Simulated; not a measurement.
# Mg4Ge2O8, PBE: a self-consistent calculation at fixed positions

Program: an electronic-structure code (development build), plane waves with its own PAW datasets. The cell is strained, with displaced atoms. It was generated, and needn't be a real material.

## Input

Lengths are in Å, energies in eV and positions fractional. Keys for the starting density, mixing and convergence are left out.

```yaml
crystal:
  lattice:
    - [-0.022374, 3.968812, 3.962772]
    - [4.043653, -0.0892, 4.029598]
    - [3.991567, 3.983552, -0.037115]
  atoms:
    - { symbol: Mg, position: [0.998776, 0.98189, 0.98846] }
    - { symbol: Mg, position: [0.502177, 0.983655, 0.996082] }
    - { symbol: Mg, position: [0.99912, 0.999464, 0.498264] }
    - { symbol: Mg, position: [0.999747, 0.498928, 0.000137] }
    - { symbol: Ge, position: [0.638924, 0.629165, 0.641856] }
    - { symbol: Ge, position: [0.355504, 0.403354, 0.370949] }
    - { symbol: O, position: [0.766377, 0.724698, 0.241622] }
    - { symbol: O, position: [0.270199, 0.739187, 0.233308] }
    - { symbol: O, position: [0.754006, 0.740748, 0.74869] }
    - { symbol: O, position: [0.726755, 0.259132, 0.275084] }
    - { symbol: O, position: [0.753054, 0.239933, 0.748655] }
    - { symbol: O, position: [0.269602, 0.227969, 0.747513] }
    - { symbol: O, position: [0.264484, 0.756371, 0.738632] }
    - { symbol: O, position: [0.267798, 0.243979, 0.254593] }
kpoints:
  mp_grid: { grid: [4, 4, 4], shift: [0.0, 0.5, 0.5] }
magnetization:
  spin_polarized: false
scf:
  occupations: { method: fermi_dirac }
  lower_state_search: "off"
hamiltonian:
  pseudopotentials: { kind: paw }
  xc: pbe
basis:
  ecutwfc: 420
```

## Result

- Free energy: -20833.4102 eV per cell, -1488.1007 eV per atom (its zero depends on the PAW datasets)
- Energy extrapolated to zero smearing: -20833.4102 eV per cell
- Valence electrons: 116
- k-points at the start of the run: 32
- Spin: not polarised

Electrons near each atom are the smooth valence density's integral over a sphere (radii in Å: Mg 1.40, Ge 1.40, O 0.95). The spheres may overlap, only waves up to 11 Å⁻¹ are summed, and the values aren't ionic charges.

| Atom | Electrons |
|---|---|
| Mg 1 | 10.19 |
| Mg 2 | 10.31 |
| Mg 3 | 10.04 |
| Mg 4 | 10.13 |
| Ge 5 | 15.43 |
| Ge 6 | 15.91 |
| O 7 | 5.85 |
| O 8 | 6.02 |
| O 9 | 6.11 |
| O 10 | 5.88 |
| O 11 | 5.84 |
| O 12 | 5.86 |
| O 13 | 5.90 |
| O 14 | 5.91 |

Long-wave Fourier components of the smooth valence density, as the integral over the cell of the density times exp(-iG·r), in electrons:

| h k l | d, Å | Re | Im |
|---|---|---|---|
| 0 1 0 | 4.724 | -1.05 | 3.34 |
| 0 0 1 | 4.643 | 0.85 | 1.33 |
| 1 0 0 | 4.620 | -0.22 | 0.05 |
| 1 1 1 | 4.586 | 0.99 | -1.70 |
| 0 1 1 | 4.028 | -0.09 | 6.10 |
| 1 0 1 | 4.019 | -3.54 | 0.53 |
| 1 1 0 | 4.014 | -0.69 | -0.13 |
| 0 1 -1 | 2.877 | 18.1 | -0.95 |
| 1 -1 0 | 2.872 | 17.7 | -0.47 |
| 1 2 1 | 2.853 | -17.8 | 4.99 |
| 1 0 -1 | 2.833 | 18.4 | -0.03 |
| 1 1 2 | 2.819 | -17.8 | 4.59 |
| 2 1 1 | 2.804 | -17.9 | 3.18 |
| 1 -1 1 | 2.455 | -22.0 | -0.27 |

This state isn't known to be the ground state.
